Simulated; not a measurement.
# GdOs2Si2, r2SCAN +U: a self-consistent calculation at fixed positions

Program: an electronic-structure code (development build), plane waves with its own PAW datasets. The cell is a known structure type with other elements put in, at an estimated volume. It was generated, and needn't be a real material.

## Input

Lengths are in Å, energies in eV and positions fractional. Keys for the starting density, mixing and convergence are left out.

```yaml
crystal:
  lattice:
    - [0.0, 4.091022, 0.0]
    - [4.091022, 0.0, 0.0]
    - [2.045511, 2.045511, -4.880466]
  atoms:
    - { symbol: Gd, position: [0.0, 0.0, 0.0] }
    - { symbol: Os, position: [0.75, 0.25, 0.5] }
    - { symbol: Os, position: [0.25, 0.75, 0.5] }
    - { symbol: Si, position: [0.375, 0.375, 0.25] }
    - { symbol: Si, position: [0.625, 0.625, 0.75] }
kpoints:
  mp_grid: { grid: [5, 5, 4], shift: [0.0, 0.0, 0.0] }
magnetization:
  spin_polarized: false
scf:
  occupations: { method: cold, width: 0.242 }
  lower_state_search: full
hamiltonian:
  pseudopotentials: { kind: paw }
  xc: r2scan
  hubbard:
    projectors: all-electron-ortho-atomic
    sites:
      - { species: Gd, l: f, u_eff: 6.2 }
      - { species: Os, l: d, u_eff: 0.68 }
basis:
  ecutwfc: 500
```

## Result

- Free energy: -33412.6785 eV per cell, -6682.5357 eV per atom (its zero depends on the PAW datasets)
- Energy extrapolated to zero smearing: -33412.6897 eV per cell
- Valence electrons: 58
- k-points at the start of the run: 33
- Spin: not polarised

Electrons near each atom are the smooth valence density's integral over a sphere (radii in Å: Gd 1.40, Os 1.40, Si 1.40). The spheres may overlap, only waves up to 11 Å⁻¹ are summed, and the values aren't ionic charges.

| Atom | Electrons |
|---|---|
| Gd 1 | 16.02 |
| Os 2 | 15.24 |
| Os 3 | 15.24 |
| Si 4 | 4.20 |
| Si 5 | 4.20 |

Eigenvalues of the Hubbard occupation matrices (for one spin):

- Gd 1 4f: 0.00 0.00 0.00 0.96 0.97 0.97 0.99
- Os 2 5d: 0.64 0.73 0.73 0.76 0.77
- Os 3 5d: 0.64 0.73 0.73 0.76 0.77

Long-wave Fourier components of the smooth valence density, as its integral over the cell times exp(-iG·r), in electrons:

| h k l | d, Å | Re | Im |
|---|---|---|---|
| 0 0 1 | 4.880 | -11.4 | 0.00 |
| 0 1 0 | 3.773 | 10.0 | 0.00 |
| 0 1 1 | 3.773 | 10.0 | 0.00 |
| 1 0 0 | 3.773 | 10.0 | 0.00 |
| 1 0 1 | 3.773 | 10.0 | 0.00 |
| 1 1 1 | 2.893 | -5.28 | 0.00 |
| 1 -1 0 | 2.893 | -5.29 | 0.00 |
| 0 1 2 | 2.546 | 10.0 | 0.00 |
| 0 1 -1 | 2.546 | 10.0 | 0.00 |
| 1 0 2 | 2.546 | 10.0 | 0.00 |
| 1 0 -1 | 2.546 | 10.0 | 0.00 |
| 1 1 0 | 2.489 | 23.4 | 0.00 |
| 1 1 2 | 2.489 | 23.5 | 0.00 |
| 1 -1 1 | 2.489 | 23.5 | 0.00 |

This state isn't known to be the ground state.
